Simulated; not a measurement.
# Ca4In8P7Ga, r2SCAN: a self-consistent calculation at fixed positions

Program: an electronic-structure code (development build), plane waves with its own PAW datasets. The cell is a crystal's, with a point defect. It was generated, and needn't be a real material.

## Input

Lengths are in Å, energies in eV and positions fractional. Keys for the starting density, mixing and convergence are left out.

```yaml
crystal:
  lattice:
    - [6.260694, 3.606891, 0.035161]
    - [-2.03346, 3.514333, 0.002103]
    - [0.07154, 0.051814, 18.015136]
  atoms:
    - { symbol: Ca, position: [0.009669, 0.951151, 0.514763] }
    - { symbol: Ca, position: [0.479377, 0.489055, 0.507165] }
    - { symbol: Ca, position: [0.939314, 0.006991, 0.988986] }
    - { symbol: Ca, position: [0.48644, 0.528053, 0.000535] }
    - { symbol: In, position: [0.302662, 0.953342, 0.300228] }
    - { symbol: In, position: [0.8725, 0.59603, 0.331378] }
    - { symbol: In, position: [0.122348, 0.490457, 0.831436] }
    - { symbol: In, position: [0.669749, 0.966582, 0.831584] }
    - { symbol: In, position: [0.332255, 0.981298, 0.16458] }
    - { symbol: In, position: [0.847792, 0.50267, 0.166542] }
    - { symbol: In, position: [0.172572, 0.490189, 0.652419] }
    - { symbol: In, position: [0.671052, 0.056934, 0.690618] }
    - { symbol: P, position: [0.146972, 0.519039, 0.383138] }
    - { symbol: P, position: [0.666452, 0.001746, 0.421545] }
    - { symbol: P, position: [0.39633, 0.996802, 0.903816] }
    - { symbol: P, position: [0.836112, 0.44946, 0.881613] }
    - { symbol: P, position: [0.188977, 0.530791, 0.123782] }
    - { symbol: P, position: [0.64235, 0.942692, 0.104379] }
    - { symbol: P, position: [0.324366, 0.931746, 0.608846] }
    - { symbol: Ga, position: [0.835851, 0.499101, 0.593378] }
kpoints:
  mp_grid: { grid: [3, 5, 1], shift: [0.5, 0.5, 0.0] }
magnetization:
  spin_polarized: false
scf:
  occupations: { method: fermi_dirac, width: 0.0863 }
  lower_state_search: "off"
hamiltonian:
  pseudopotentials: { kind: paw }
  xc: r2scan
total_charge: 2
basis:
  ecutwfc: 500
```

## Result

- Free energy: -61304.8579 eV per cell, -3065.2429 eV per atom (its zero depends on the PAW datasets)
- Energy extrapolated to zero smearing: -61304.7741 eV per cell
- Valence electrons: 190
- k-points at the start of the run: 8
- Spin: not polarised

Electrons near each atom are the smooth valence density's integral over a sphere (radii in Å: Ca 1.40, In 1.40, P 1.39, Ga 1.40). The spheres may overlap, only waves up to 11 Å⁻¹ are summed, and the values aren't ionic charges.

| Atom | Electrons |
|---|---|
| Ca 1 | 8.46 |
| Ca 2 | 8.39 |
| Ca 3 | 8.32 |
| Ca 4 | 8.45 |
| In 5 | 11.42 |
| In 6 | 11.50 |
| In 7 | 11.41 |
| In 8 | 11.71 |
| In 9 | 11.84 |
| In 10 | 11.36 |
| In 11 | 11.63 |
| In 12 | 11.39 |
| P 13 | 4.60 |
| P 14 | 4.20 |
| P 15 | 4.47 |
| P 16 | 4.80 |
| P 17 | 4.67 |
| P 18 | 4.50 |
| P 19 | 4.67 |
| Ga 20 | 11.99 |

Long-wave Fourier components of the smooth valence density, as its integral over the cell times exp(-iG·r), in electrons:

| h k l | d, Å | Re | Im |
|---|---|---|---|
| 0 0 1 | 18.015 | -4.24 | 5.56 |
| 0 0 2 | 9.007 | -5.22 | -11.6 |
| 1 0 0 | 7.225 | 9.55 | 6.94 |
| 1 0 1 | 6.729 | -20.7 | 0.05 |
| 1 0 -1 | 6.683 | 3.35 | 0.10 |
| 0 0 3 | 6.005 | -5.03 | 17.0 |
| 1 0 2 | 5.663 | -3.79 | 6.84 |
| 1 0 -2 | 5.609 | -0.39 | 3.44 |
| 1 0 3 | 4.640 | 7.01 | 7.68 |
| 1 0 -3 | 4.596 | -2.77 | -8.83 |
| 0 0 4 | 4.504 | -26.2 | -9.11 |
| 0 1 0 | 4.060 | -7.57 | 11.6 |
| 0 1 1 | 3.962 | 21.4 | -5.65 |
| 0 1 -1 | 3.960 | -1.27 | 1.99 |

This state isn't known to be the ground state.
